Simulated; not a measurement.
# SnCl6Cs2, r2SCAN with spin-orbit coupling: a self-consistent calculation at fixed positions

Program: an electronic-structure code (development build), plane waves with its own PAW datasets. The cell is a known structure type with other elements put in, at an estimated volume. It was generated, and needn't be a real material.

## Input

Lengths are in Å, energies in eV and positions fractional. Keys for the starting density, mixing and convergence are left out.

```yaml
crystal:
  lattice:
    - [0.0, 5.040625, 5.040625]
    - [5.040625, 0.0, 5.040625]
    - [5.040625, 5.040625, 0.0]
  atoms:
    - { symbol: Sn, position: [0.0, 0.0, 0.0] }
    - { symbol: Cl, position: [0.7603, 0.2397, 0.2397] }
    - { symbol: Cl, position: [0.2397, 0.7603, 0.2397] }
    - { symbol: Cl, position: [0.2397, 0.7603, 0.7603] }
    - { symbol: Cl, position: [0.7603, 0.2397, 0.7603] }
    - { symbol: Cl, position: [0.2397, 0.2397, 0.7603] }
    - { symbol: Cl, position: [0.7603, 0.7603, 0.2397] }
    - { symbol: Cs, position: [0.25, 0.25, 0.25] }
    - { symbol: Cs, position: [0.75, 0.75, 0.75] }
kpoints:
  mp_grid: { grid: [3, 3, 3], shift: [0.0, 0.0, 0.0] }
magnetization:
  noncollinear: true
  spin_orbit: true
scf:
  occupations: { method: gaussian, width: 0.1684 }
hamiltonian:
  pseudopotentials: { kind: paw_fr }
  xc: r2scan
basis:
  ecutwfc: 500
```

## Result

- Free energy: -23889.5495 eV per cell, -2654.3944 eV per atom (its zero depends on the PAW datasets)
- Energy extrapolated to zero smearing: -23889.5495 eV per cell
- Valence electrons: 74
- k-points at the start of the run: 4
- Spin: spinor wavefunctions, with every site's spin moment under 0.01 μB

Electrons near each atom are the smooth valence density's integral over a sphere (radii in Å: Sn 1.40, Cl 1.28, Cs 1.40). The spheres may overlap, only waves up to 11 Å⁻¹ are summed, and the values aren't ionic charges.

| Atom | Electrons |
|---|---|
| Sn 1 | 12.33 |
| Cl 2 | 6.26 |
| Cl 3 | 6.26 |
| Cl 4 | 6.26 |
| Cl 5 | 6.26 |
| Cl 6 | 6.26 |
| Cl 7 | 6.26 |
| Cs 8 | 6.70 |
| Cs 9 | 6.70 |

Long-wave Fourier components of the smooth valence density, as its integral over the cell times exp(-iG·r), in electrons:

| h k l | d, Å | Re | Im |
|---|---|---|---|
| 0 0 1 | 5.820 | 13.8 | 0.00 |
| 0 1 0 | 5.820 | 13.8 | 0.00 |
| 1 0 0 | 5.820 | 13.8 | 0.00 |
| 1 1 1 | 5.820 | 13.8 | 0.00 |
| 0 1 1 | 5.041 | 10.4 | 0.00 |
| 1 0 1 | 5.041 | 10.4 | 0.00 |
| 1 1 0 | 5.041 | 10.4 | 0.00 |
| 1 2 1 | 3.564 | 8.54 | 0.00 |
| 2 1 1 | 3.564 | 8.54 | 0.00 |
| 0 1 -1 | 3.564 | 8.54 | 0.00 |
| 1 0 -1 | 3.564 | 8.54 | 0.00 |
| 1 1 2 | 3.564 | 8.54 | 0.00 |
| 1 -1 0 | 3.564 | 8.54 | 0.00 |
| 0 1 2 | 3.040 | 7.63 | 0.00 |

This state isn't known to be the ground state.
